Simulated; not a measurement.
# Os4S8, r2SCAN: a self-consistent calculation at fixed positions

Program: an electronic-structure code (development build), plane waves with its own PAW datasets. The cell is strained, with displaced atoms. It was generated, and needn't be a real material.

## Input

Lengths are in Å, energies in eV and positions fractional. Keys for the starting density, mixing and convergence are left out.

```yaml
crystal:
  lattice:
    - [5.495591, 0.048954, -0.13215]
    - [0.048954, 5.754251, -0.058488]
    - [-0.13215, -0.058488, 5.521973]
  atoms:
    - { symbol: Os, position: [0.00305, 0.986455, 0.97715] }
    - { symbol: Os, position: [0.517306, 0.98864, 0.489088] }
    - { symbol: Os, position: [0.481213, 0.513706, 0.000986] }
    - { symbol: Os, position: [0.01198, 0.494619, 0.467792] }
    - { symbol: S, position: [0.360917, 0.384042, 0.358443] }
    - { symbol: S, position: [0.093753, 0.637443, 0.881735] }
    - { symbol: S, position: [0.907495, 0.133228, 0.62092] }
    - { symbol: S, position: [0.621468, 0.881379, 0.125155] }
    - { symbol: S, position: [0.636225, 0.642559, 0.624433] }
    - { symbol: S, position: [0.882919, 0.361014, 0.128389] }
    - { symbol: S, position: [0.139537, 0.883231, 0.399459] }
    - { symbol: S, position: [0.410389, 0.113184, 0.884019] }
kpoints:
  mp_grid: { grid: [4, 3, 3], shift: [0.0, 0.5, 0.0] }
magnetization:
  spin_polarized: false
scf:
  occupations: { method: fermi_dirac }
  lower_state_search: "off"
hamiltonian:
  pseudopotentials: { kind: paw }
  xc: r2scan
basis:
  ecutwfc: 500
```

## Result

- Free energy: -52839.6554 eV per cell, -4403.3046 eV per atom (its zero depends on the PAW datasets)
- Energy extrapolated to zero smearing: -52839.6370 eV per cell
- Valence electrons: 112
- k-points at the start of the run: 19
- Spin: not polarised

Electrons near each atom are the smooth valence density's integral over a sphere (radii in Å: Os 1.40, S 1.32). The spheres may overlap, only waves up to 11 Å⁻¹ are summed, and the values aren't ionic charges.

| Atom | Electrons |
|---|---|
| Os 1 | 15.48 |
| Os 2 | 15.53 |
| Os 3 | 15.27 |
| Os 4 | 15.62 |
| S 5 | 5.87 |
| S 6 | 5.91 |
| S 7 | 5.82 |
| S 8 | 5.90 |
| S 9 | 5.70 |
| S 10 | 5.86 |
| S 11 | 5.75 |
| S 12 | 5.66 |

Long-wave Fourier components of the smooth valence density, as the integral over the cell of the density times exp(-iG·r), in electrons:

| h k l | d, Å | Re | Im |
|---|---|---|---|
| 0 1 0 | 5.753 | 1.03 | 3.17 |
| 0 0 1 | 5.516 | 0.22 | -2.06 |
| 1 0 0 | 5.490 | 0.95 | -1.24 |
| 0 1 -1 | 4.022 | 1.03 | -2.81 |
| 1 1 0 | 4.005 | -1.16 | 1.21 |
| 1 0 -1 | 3.988 | 0.26 | -1.81 |
| 0 1 1 | 3.942 | -1.71 | 4.95 |
| 1 -1 0 | 3.939 | -0.77 | 4.73 |
| 1 0 1 | 3.802 | -1.67 | 0.09 |
| 1 1 -1 | 3.319 | 31.1 | -2.05 |
| 1 -1 -1 | 3.237 | 27.8 | -6.23 |
| 1 -1 1 | 3.175 | 30.9 | 1.61 |
| 1 1 1 | 3.168 | 30.4 | 5.39 |
| 0 2 0 | 2.876 | 34.2 | 1.99 |

This state isn't known to be the ground state.
